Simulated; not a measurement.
# YbNi2Ge2, HSE06: a self-consistent calculation at fixed positions

Program: an electronic-structure code (development build), plane waves with its own PAW datasets. The cell matches entry 1539038 of the Crystallography Open Database, at 0.976 times its volume per atom.

## Input

Lengths are in Å, energies in eV and positions fractional. Keys for the starting density, mixing and convergence are left out.

```yaml
crystal:
  lattice:
    - [0.0, 3.968534, 0.0]
    - [3.968534, 0.0, 0.0]
    - [1.984267, 1.984267, -4.827011]
  atoms:
    - { symbol: Yb, position: [0.0, 0.0, 0.0], spin: 1.0 }
    - { symbol: Ni, position: [0.75, 0.25, 0.5], spin: 2.0 }
    - { symbol: Ni, position: [0.25, 0.75, 0.5], spin: 2.0 }
    - { symbol: Ge, position: [0.375, 0.375, 0.25] }
    - { symbol: Ge, position: [0.625, 0.625, 0.75] }
kpoints:
  mp_grid: { grid: [5, 5, 4], shift: [0, 0, 0] }
magnetization:
  spin_polarized: true
scf:
  occupations: { method: fermi_dirac }
hamiltonian:
  pseudopotentials: { kind: paw }
  xc: hse06
basis:
  ecutwfc: 420
```

## Result

- Free energy: -34063.7134 eV per cell, -6812.7427 eV per atom (its zero depends on the PAW datasets)
- Energy extrapolated to zero smearing: -34063.6840 eV per cell
- Valence electrons: 88
- k-points at the start of the run: 33
- Spin: collinear
- Total spin moment of the cell: about 2.3 μB

Electrons near each atom are the smooth valence density's integral over a sphere (radii in Å: Yb 1.40, Ni 1.38, Ge 1.40). The spheres may overlap, only waves up to 11 Å⁻¹ are summed, and the values aren't ionic charges. The spin moments are the program's own, from other spheres that don't overlap.

| Atom | Electrons | Spin moment, μB |
|---|---|---|
| Yb 1 | 21.96 | 0.87 |
| Ni 2 | 17.95 | 0.71 |
| Ni 3 | 17.95 | 0.71 |
| Ge 4 | 13.43 | 0.02 |
| Ge 5 | 13.43 | 0.02 |

Long-wave Fourier components of the smooth valence density, as its integral over the cell times exp(-iG·r), in electrons:

| h k l | d, Å | Re | Im |
|---|---|---|---|
| 0 0 1 | 4.827 | -11.9 | 0.00 |
| 0 1 0 | 3.671 | 2.91 | 0.00 |
| 0 1 1 | 3.671 | 2.91 | 0.00 |
| 1 0 0 | 3.671 | 2.91 | 0.00 |
| 1 0 1 | 3.671 | 2.91 | 0.00 |
| 1 1 1 | 2.806 | 7.73 | 0.00 |
| 1 -1 0 | 2.806 | 7.73 | 0.00 |
| 0 1 2 | 2.499 | 26.5 | 0.00 |
| 0 1 -1 | 2.499 | 26.5 | 0.00 |
| 1 0 2 | 2.499 | 26.5 | 0.00 |
| 1 0 -1 | 2.499 | 26.5 | 0.00 |
| 1 1 0 | 2.426 | 38.2 | 0.00 |
| 1 1 2 | 2.426 | 38.2 | 0.00 |
| 1 -1 1 | 2.426 | 38.2 | 0.00 |

This state isn't known to be the ground state.
